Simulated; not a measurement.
# Na2I6, PBE: a self-consistent calculation at fixed positions

Program: an electronic-structure code (development build), plane waves with its own PAW datasets. The cell is a known structure type with other elements put in, at an estimated volume. It was generated, and needn't be a real material.

## Input

Lengths are in Å, energies in eV and positions fractional. Keys for the starting density, mixing and convergence are left out.

```yaml
crystal:
  lattice:
    - [3.66724, 6.351842, 0.0]
    - [-3.66724, 6.351842, 0.0]
    - [0.0, 0.0, 6.717372]
  atoms:
    - { symbol: Na, position: [0.0, 0.0, 0.0] }
    - { symbol: Na, position: [0.0, 0.0, 0.5] }
    - { symbol: I, position: [0.325, 0.675, 0.25] }
    - { symbol: I, position: [0.325, 0.0, 0.75] }
    - { symbol: I, position: [0.0, 0.325, 0.25] }
    - { symbol: I, position: [0.675, 0.325, 0.75] }
    - { symbol: I, position: [0.675, 0.0, 0.25] }
    - { symbol: I, position: [0.0, 0.675, 0.75] }
kpoints:
  mp_grid: { grid: [3, 3, 3], shift: [0.0, 0.0, 0.5] }
magnetization:
  spin_polarized: false
scf:
  occupations: { method: fermi_dirac }
  lower_state_search: "off"
hamiltonian:
  pseudopotentials: { kind: paw }
  xc: pbe
basis:
  ecutwfc: 420
```

## Result

- Free energy: -48051.6168 eV per cell, -6006.4521 eV per atom (its zero depends on the PAW datasets)
- Energy extrapolated to zero smearing: -48051.3600 eV per cell
- Valence electrons: 120
- k-points at the start of the run: 6
- Spin: not polarised

Electrons near each atom are the smooth valence density's integral over a sphere (radii in Å: Na 1.40, I 1.40). The spheres may overlap, only waves up to 11 Å⁻¹ are summed, and the values aren't ionic charges.

| Atom | Electrons |
|---|---|
| Na 1 | 8.46 |
| Na 2 | 8.46 |
| I 3 | 14.98 |
| I 4 | 14.98 |
| I 5 | 14.98 |
| I 6 | 14.98 |
| I 7 | 14.98 |
| I 8 | 14.98 |

Long-wave Fourier components of the smooth valence density, as its integral over the cell times exp(-iG·r), in electrons:

| h k l | d, Å | Re | Im |
|---|---|---|---|
| 0 1 0 | 6.352 | 19.0 | 0.00 |
| 1 0 0 | 6.352 | 19.0 | 0.00 |
| 1 1 0 | 6.352 | 19.0 | 0.00 |
| 1 2 0 | 3.667 | -20.8 | 0.00 |
| 2 1 0 | 3.667 | -20.8 | 0.00 |
| 1 -1 0 | 3.667 | -20.8 | 0.00 |
| 0 0 2 | 3.359 | -52.3 | 0.00 |
| 1 2 1 | 3.219 | 55.3 | 0.00 |
| 1 2 -1 | 3.219 | -55.3 | 0.00 |
| 2 1 1 | 3.219 | -55.3 | 0.00 |
| 2 1 -1 | 3.219 | 55.3 | 0.00 |
| 1 -1 1 | 3.219 | 55.3 | 0.00 |
| 1 -1 -1 | 3.219 | -55.3 | 0.00 |
| 0 2 0 | 3.176 | 9.83 | 0.00 |

This state isn't known to be the ground state.
